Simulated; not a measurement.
# WSrS2, HSE06: a self-consistent calculation at fixed positions

Program: an electronic-structure code (development build), plane waves with its own PAW datasets. The cell is a known structure type with other elements put in, at an estimated volume. It was generated, and needn't be a real material.

## Input

Lengths are in Å, energies in eV and positions fractional. Keys for the starting density, mixing and convergence are left out.

```yaml
crystal:
  lattice:
    - [0.0, -1.940159, 3.208922]
    - [0.96421, -3.623773, 0.0]
    - [7.291678, 0.0, 0.0]
  atoms:
    - { symbol: W, position: [0.0, 0.0, 0.0], spin: 1.0 }
    - { symbol: Sr, position: [0.5, 0.0, 0.5] }
    - { symbol: S, position: [0.264, 0.472, 0.792] }
    - { symbol: S, position: [0.736, 0.528, 0.208] }
kpoints:
  mp_grid: { grid: [6, 6, 3], shift: [0, 0, 0] }
magnetization:
  spin_polarized: true
scf:
  occupations: { method: fermi_dirac }
hamiltonian:
  pseudopotentials: { kind: paw }
  xc: hse06
basis:
  ecutwfc: 420
```

## Result

- Free energy: -15740.3402 eV per cell, -3935.0850 eV per atom (its zero depends on the PAW datasets)
- Energy extrapolated to zero smearing: -15740.3280 eV per cell
- Valence electrons: 36
- k-points at the start of the run: 34
- Spin: collinear
- Total spin moment of the cell: about 2.0 μB

Electrons near each atom are the smooth valence density's integral over a sphere (radii in Å: W 1.40, Sr 1.40, S 1.32). The spheres may overlap, only waves up to 11 Å⁻¹ are summed, and the values aren't ionic charges. The spin moments are the program's own, from other spheres that don't overlap.

| Atom | Electrons | Spin moment, μB |
|---|---|---|
| W 1 | 12.17 | 1.56 |
| Sr 2 | 8.09 | -0.05 |
| S 3 | 5.48 | 0.02 |
| S 4 | 5.48 | 0.02 |

Long-wave Fourier components of the smooth valence density, as its integral over the cell times exp(-iG·r), in electrons:

| h k l | d, Å | Re | Im |
|---|---|---|---|
| 0 0 1 | 6.963 | 6.66 | 0.00 |
| 0 0 2 | 3.481 | 8.12 | 0.00 |
| 0 1 1 | 3.209 | 2.38 | 0.00 |
| 1 0 0 | 3.209 | 2.38 | 0.00 |
| 1 1 0 | 3.209 | 2.38 | 0.00 |
| 0 1 0 | 3.101 | 6.86 | 0.00 |
| 1 0 -1 | 3.101 | 6.86 | 0.00 |
| 1 1 1 | 3.101 | 6.86 | 0.00 |
| 0 1 2 | 2.758 | 15.0 | 0.00 |
| 1 1 -1 | 2.758 | 15.0 | 0.00 |
| 1 0 1 | 2.758 | 15.0 | 0.00 |
| 0 1 -1 | 2.564 | 0.71 | 0.00 |
| 1 0 -2 | 2.564 | 0.71 | 0.00 |
| 1 1 2 | 2.564 | 0.71 | 0.00 |

This state isn't known to be the ground state.
